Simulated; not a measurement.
# Li2P2S5, ωPBEh: a self-consistent calculation at fixed positions

Program: an electronic-structure code (development build), plane waves with its own PAW datasets. The cell is a crystal's, with a point defect. It was generated, and needn't be a real material.

## Input

Lengths are in Å, energies in eV and positions fractional. Keys for the starting density, mixing and convergence are left out.

```yaml
crystal:
  lattice:
    - [5.559874, 3.525923, 0.018866]
    - [5.538556, -3.492105, 0.045831]
    - [3.759035, 0.031974, -5.300829]
  atoms:
    - { symbol: Li, position: [0.241581, 0.765307, 0.998468] }
    - { symbol: Li, position: [0.759954, 0.238393, 0.000483] }
    - { symbol: P, position: [0.151862, 0.15175, 0.418942] }
    - { symbol: P, position: [0.840851, 0.846266, 0.577571] }
    - { symbol: S, position: [0.77913, 0.221749, 0.507627] }
    - { symbol: S, position: [0.222336, 0.773302, 0.503112] }
    - { symbol: S, position: [0.200952, 0.191494, 0.676604] }
    - { symbol: S, position: [0.802217, 0.796377, 0.335835] }
    - { symbol: S, position: [0.678603, 0.681383, 0.942376] }
kpoints:
  mp_grid: { grid: [2, 2, 2], shift: [0, 0, 0] }
magnetization:
  spin_polarized: false
scf:
  occupations: { method: fermi_dirac }
hamiltonian:
  pseudopotentials: { kind: paw }
  xc: wpbeh
total_charge: -2
basis:
  ecutwfc: 420
```

## Result

The hybrid ran on the mesh above. Its free energy and density were then corrected to a 3×3×4 mesh, by adding the change that a PBE run showed between the two meshes.

- Free energy: -6433.3247 eV per cell, -714.8139 eV per atom (its zero depends on the PAW datasets)
- Valence electrons: 48
- k-points at the start of the run: 8
- Spin: not polarised

Electrons near each atom are the smooth valence density's integral over a sphere (radii in Å: Li 1.40, P 1.39, S 1.32). The spheres may overlap, only waves up to 11 Å⁻¹ are summed, and the values aren't ionic charges.

| Atom | Electrons |
|---|---|
| Li 1 | 2.56 |
| Li 2 | 2.52 |
| P 3 | 5.25 |
| P 4 | 5.81 |
| S 5 | 5.64 |
| S 6 | 5.60 |
| S 7 | 5.60 |
| S 8 | 5.70 |
| S 9 | 5.59 |

Long-wave Fourier components of the smooth valence density, as its integral over the cell times exp(-iG·r), in electrons:

| h k l | d, Å | Re | Im |
|---|---|---|---|
| 1 0 0 | 5.556 | 6.95 | 4.26 |
| 0 1 0 | 5.554 | 7.19 | 4.44 |
| 0 0 1 | 5.322 | -11.0 | 2.05 |
| 1 1 1 | 5.250 | 1.42 | -4.40 |
| 1 0 1 | 4.791 | -4.31 | 2.66 |
| 0 1 1 | 4.745 | -3.89 | 3.03 |
| 1 1 0 | 4.545 | 1.04 | -3.68 |
| 1 -1 0 | 3.509 | 4.36 | -0.08 |
| 0 1 -1 | 3.315 | -7.39 | 2.59 |
| 1 0 -1 | 3.300 | -7.42 | 2.88 |
| 2 1 1 | 3.281 | 4.46 | 0.64 |
| 1 2 1 | 3.264 | 5.19 | 0.47 |
| 1 1 2 | 3.249 | 11.8 | -3.29 |
| 1 -1 1 | 2.940 | -1.63 | 0.70 |

This state isn't known to be the ground state.
